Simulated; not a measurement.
# Rh3Na, a composed functional +U: a self-consistent calculation at fixed positions

Program: an electronic-structure code (development build), plane waves with its own PAW datasets. The cell is a known structure type with other elements put in, at an estimated volume. It was generated, and needn't be a real material.

## Input

Lengths are in Å, energies in eV and positions fractional. Keys for the starting density, mixing and convergence are left out.

```yaml
crystal:
  lattice:
    - [3.86793, 0.0, 0.0]
    - [0.0, 3.86793, 0.0]
    - [0.0, 0.0, 3.86793]
  atoms:
    - { symbol: Rh, position: [0.0, 0.5, 0.5] }
    - { symbol: Rh, position: [0.5, 0.0, 0.5] }
    - { symbol: Rh, position: [0.5, 0.5, 0.0] }
    - { symbol: Na, position: [0.0, 0.0, 0.0] }
kpoints:
  mp_grid: { grid: [5, 5, 5], shift: [0.5, 0.5, 0.5] }
magnetization:
  spin_polarized: false
scf:
  occupations: { method: gaussian, width: 0.2973 }
  lower_state_search: "off"
hamiltonian:
  pseudopotentials: { kind: paw }
  xc: { exchange: { slater: 0.4, pbe: 0.6 }, correlation: pbe }
  hubbard:
    projectors: all-electron-ortho-atomic
    sites: [{ species: Rh, l: d, u_eff: 0.58 }]
basis:
  ecutwfc: 420
```

## Result

- Free energy: -20470.1050 eV per cell, -5117.5262 eV per atom (its zero depends on the PAW datasets)
- Energy extrapolated to zero smearing: -20469.9933 eV per cell
- Valence electrons: 60
- k-points at the start of the run: 10
- Spin: not polarised

Electrons near each atom are the smooth valence density's integral over a sphere (radii in Å: Rh 1.40, Na 1.40). The spheres may overlap, only waves up to 11 Å⁻¹ are summed, and the values aren't ionic charges.

| Atom | Electrons |
|---|---|
| Rh 1 | 16.23 |
| Rh 2 | 16.23 |
| Rh 3 | 16.23 |
| Na 4 | 8.96 |

Eigenvalues of the Hubbard occupation matrices (for one spin):

- Rh 1 4d: 0.77 0.77 0.80 0.86 0.95
- Rh 2 4d: 0.77 0.77 0.80 0.86 0.95
- Rh 3 4d: 0.77 0.77 0.80 0.86 0.95

Long-wave Fourier components of the smooth valence density, as its integral over the cell times exp(-iG·r), in electrons:

| h k l | d, Å | Re | Im |
|---|---|---|---|
| 0 0 1 | 3.868 | -5.31 | 0.00 |
| 0 1 0 | 3.868 | -5.31 | 0.00 |
| 1 0 0 | 3.868 | -5.31 | 0.00 |
| 0 1 1 | 2.735 | -3.42 | 0.00 |
| 0 1 -1 | 2.735 | -3.42 | 0.00 |
| 1 0 1 | 2.735 | -3.42 | 0.00 |
| 1 0 -1 | 2.735 | -3.42 | 0.00 |
| 1 1 0 | 2.735 | -3.42 | 0.00 |
| 1 -1 0 | 2.735 | -3.42 | 0.00 |
| 1 1 1 | 2.233 | 29.0 | 0.00 |
| 1 1 -1 | 2.233 | 29.0 | 0.00 |
| 1 -1 1 | 2.233 | 29.0 | 0.00 |
| 1 -1 -1 | 2.233 | 29.0 | 0.00 |
| 0 0 2 | 1.934 | 24.1 | 0.00 |

This state isn't known to be the ground state.
